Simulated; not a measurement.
# I2Sb2Hf2S4, PBE: a self-consistent calculation at fixed positions

Program: an electronic-structure code (development build), plane waves with its own PAW datasets. The cell is a crystal's, with a point defect. It was generated, and needn't be a real material.

## Input

Lengths are in Å, energies in eV and positions fractional. Keys for the starting density, mixing and convergence are left out.

```yaml
crystal:
  lattice:
    - [0.001985, 3.975808, 0.041714]
    - [6.655172, -1.984629, 0.01741]
    - [0.165806, -0.104308, -10.193461]
  atoms:
    - { symbol: I, position: [0.348058, 0.718255, 0.946731] }
    - { symbol: I, position: [0.667076, 0.271062, 0.100652] }
    - { symbol: Sb, position: [0.263283, 0.554322, 0.303788] }
    - { symbol: Sb, position: [0.693195, 0.462041, 0.712921] }
    - { symbol: Hf, position: [0.011445, 0.130745, 0.718393] }
    - { symbol: S, position: [0.876148, 0.870016, 0.245657] }
    - { symbol: S, position: [0.387566, 0.694163, 0.542451] }
    - { symbol: S, position: [0.718944, 0.33009, 0.438117] }
    - { symbol: S, position: [0.969394, 0.003983, 0.496973] }
    - { symbol: Hf, position: [0.023612, 0.026849, 0.011495] }
kpoints:
  mp_grid: { grid: [5, 3, 2], shift: [0.0, 0.5, 0.0] }
magnetization:
  spin_polarized: false
scf:
  occupations: { method: fermi_dirac }
  lower_state_search: "off"
hamiltonian:
  pseudopotentials: { kind: paw }
  xc: pbe
basis:
  ecutwfc: 420
```

## Result

- Free energy: -63044.4890 eV per cell, -6304.4489 eV per atom (its zero depends on the PAW datasets)
- Energy extrapolated to zero smearing: -63044.3520 eV per cell
- Valence electrons: 140
- k-points at the start of the run: 16
- Spin: not polarised

Electrons near each atom are the smooth valence density's integral over a sphere (radii in Å: I 1.40, Sb 1.40, Hf 1.40, S 1.32). The spheres may overlap, only waves up to 11 Å⁻¹ are summed, and the values aren't ionic charges.

| Atom | Electrons |
|---|---|
| I 1 | 15.11 |
| I 2 | 15.22 |
| Sb 3 | 12.84 |
| Sb 4 | 12.99 |
| Hf 5 | 23.87 |
| S 6 | 5.19 |
| S 7 | 5.07 |
| S 8 | 5.08 |
| S 9 | 5.15 |
| Hf 10 | 23.97 |

Long-wave Fourier components of the smooth valence density, as its integral over the cell times exp(-iG·r), in electrons:

| h k l | d, Å | Re | Im |
|---|---|---|---|
| 0 0 1 | 10.193 | 24.1 | 12.4 |
| 0 1 0 | 6.656 | 13.5 | -16.1 |
| 0 1 1 | 5.600 | 31.3 | 10.3 |
| 0 1 -1 | 5.546 | 10.1 | -9.41 |
| 0 0 2 | 5.096 | 3.39 | -13.4 |
| 0 1 2 | 4.067 | -3.79 | 3.13 |
| 0 1 -2 | 4.026 | 45.3 | 23.9 |
| 1 0 0 | 3.810 | 24.6 | 0.09 |
| 1 -1 0 | 3.808 | 18.2 | 16.6 |
| 1 -1 -1 | 3.594 | 5.03 | -18.5 |
| 1 0 -1 | 3.589 | 9.30 | -16.8 |
| 1 0 1 | 3.550 | 0.98 | 9.42 |
| 1 -1 1 | 3.540 | -0.20 | 13.4 |
| 0 0 3 | 3.397 | 38.7 | -20.5 |

This state isn't known to be the ground state.
